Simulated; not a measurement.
# Os2Hf2, a composed functional: a self-consistent calculation at fixed positions

Program: an electronic-structure code (development build), plane waves with its own PAW datasets. The cell is strained, with displaced atoms. It was generated, and needn't be a real material.

## Input

Lengths are in Å, energies in eV and positions fractional. Keys for the starting density, mixing and convergence are left out.

```yaml
crystal:
  lattice:
    - [6.547677, 0.064284, -0.129305]
    - [0.032142, 3.100943, -0.102548]
    - [-0.064653, -0.102548, 3.350386]
  atoms:
    - { symbol: Os, position: [0.237546, 0.575558, 0.519963] }
    - { symbol: Os, position: [0.783837, 0.484414, 0.507451] }
    - { symbol: Hf, position: [0.008698, 0.020653, 0.011774] }
    - { symbol: Hf, position: [0.500319, 0.994932, 0.95876] }
kpoints:
  mp_grid: { grid: [3, 6, 5], shift: [0.0, 0.0, 0.0] }
magnetization:
  spin_polarized: false
scf:
  occupations: { method: cold, width: 0.1098 }
  lower_state_search: "off"
hamiltonian:
  pseudopotentials: { kind: paw }
  xc: { exchange: rpbe, correlation: pbe }
basis:
  ecutwfc: 420
```

## Result

- Free energy: -54264.3547 eV per cell, -13566.0887 eV per atom (its zero depends on the PAW datasets)
- Energy extrapolated to zero smearing: -54264.3542 eV per cell
- Valence electrons: 84
- k-points at the start of the run: 46
- Spin: not polarised

Electrons near each atom are the smooth valence density's integral over a sphere (radii in Å: Os 1.40, Hf 1.40). The spheres may overlap, only waves up to 11 Å⁻¹ are summed, and the values aren't ionic charges.

| Atom | Electrons |
|---|---|
| Os 1 | 15.09 |
| Os 2 | 14.99 |
| Hf 3 | 24.51 |
| Hf 4 | 24.15 |

Long-wave Fourier components of the smooth valence density, as its integral over the cell times exp(-iG·r), in electrons:

| h k l | d, Å | Re | Im |
|---|---|---|---|
| 1 0 0 | 6.543 | 4.08 | -1.51 |
| 0 0 1 | 3.343 | 16.4 | 5.18 |
| 2 0 0 | 3.272 | 17.8 | 0.50 |
| 0 1 0 | 3.096 | 17.7 | 1.68 |
| 1 0 -1 | 3.024 | -2.75 | 4.80 |
| 1 0 1 | 2.932 | -1.37 | -6.27 |
| 1 1 0 | 2.819 | 2.16 | -4.18 |
| 1 -1 0 | 2.779 | -7.00 | 0.95 |
| 2 0 -1 | 2.384 | 41.4 | -4.91 |
| 0 1 -1 | 2.346 | 41.1 | -5.34 |
| 2 0 1 | 2.295 | 39.4 | -1.76 |
| 2 1 0 | 2.270 | 39.4 | -6.95 |
| 1 1 -1 | 2.238 | -0.95 | 1.79 |
| 2 -1 0 | 2.228 | 37.5 | 0.35 |

This state isn't known to be the ground state.
